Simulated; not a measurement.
# Na2F2, r2SCAN: a self-consistent calculation at fixed positions

Program: an electronic-structure code (development build), plane waves with its own PAW datasets. The cell is a known structure type with other elements put in, at an estimated volume, with no exact symmetry. It was generated, and needn't be a real material.

## Input

Lengths are in Å, energies in eV and positions fractional. Keys for the starting density, mixing and convergence are left out.

```yaml
crystal:
  lattice:
    - [-2.38673102, -0.03577011, 2.34840713]
    - [2.33952243, 0.00292452, 2.30119854]
    - [0.03869565, 4.75570478, -0.03284559]
  atoms:
    - { symbol: Na, position: [0.993245, 0.987834, 0.991619] }
    - { symbol: Na, position: [0.493036, 0.513212, 0.507928] }
    - { symbol: F, position: [0.011358, 0.993576, 0.51001] }
    - { symbol: F, position: [0.50574, 0.500973, 0.006447] }
kpoints:
  mp_grid: { grid: [5, 6, 4], shift: [0.5, 0.0, 0.0] }
magnetization:
  spin_polarized: false
scf:
  occupations: { method: fermi_dirac }
  lower_state_search: "off"
hamiltonian:
  pseudopotentials: { kind: paw }
  xc: r2scan
basis:
  ecutwfc: 500
```

## Result

- Free energy: -4602.6747 eV per cell, -1150.6687 eV per atom (its zero depends on the PAW datasets)
- Energy extrapolated to zero smearing: -4602.6747 eV per cell
- Valence electrons: 32
- k-points at the start of the run: 62
- Spin: not polarised

Electrons near each atom are the smooth valence density's integral over a sphere (radii in Å: Na 1.40, F 0.96). The spheres may overlap, only waves up to 11 Å⁻¹ are summed, and the values aren't ionic charges.

| Atom | Electrons |
|---|---|
| Na 1 | 8.39 |
| Na 2 | 8.38 |
| F 3 | 6.74 |
| F 4 | 6.74 |

Long-wave Fourier components of the smooth valence density, as its integral over the cell times exp(-iG·r), in electrons:

| h k l | d, Å | Re | Im |
|---|---|---|---|
| 0 0 1 | 4.755 | 0.01 | 0.93 |
| 1 0 0 | 3.347 | -0.01 | -0.22 |
| 0 1 0 | 3.281 | 0.00 | 1.38 |
| 1 0 -1 | 2.765 | 2.22 | 0.56 |
| 1 0 1 | 2.710 | 2.32 | 1.68 |
| 0 1 1 | 2.703 | 2.19 | 0.34 |
| 0 1 -1 | 2.699 | 2.32 | -0.78 |
| 0 0 2 | 2.377 | 21.4 | -0.95 |
| 1 -1 0 | 2.362 | 21.3 | -0.12 |
| 1 1 0 | 2.324 | 21.1 | 0.13 |
| 1 -1 -1 | 2.130 | 0.07 | -1.22 |
| 1 -1 1 | 2.102 | 0.07 | 0.12 |
| 1 1 -1 | 2.100 | -0.01 | 0.16 |
| 1 1 1 | 2.077 | -0.06 | 1.48 |

This state isn't known to be the ground state.
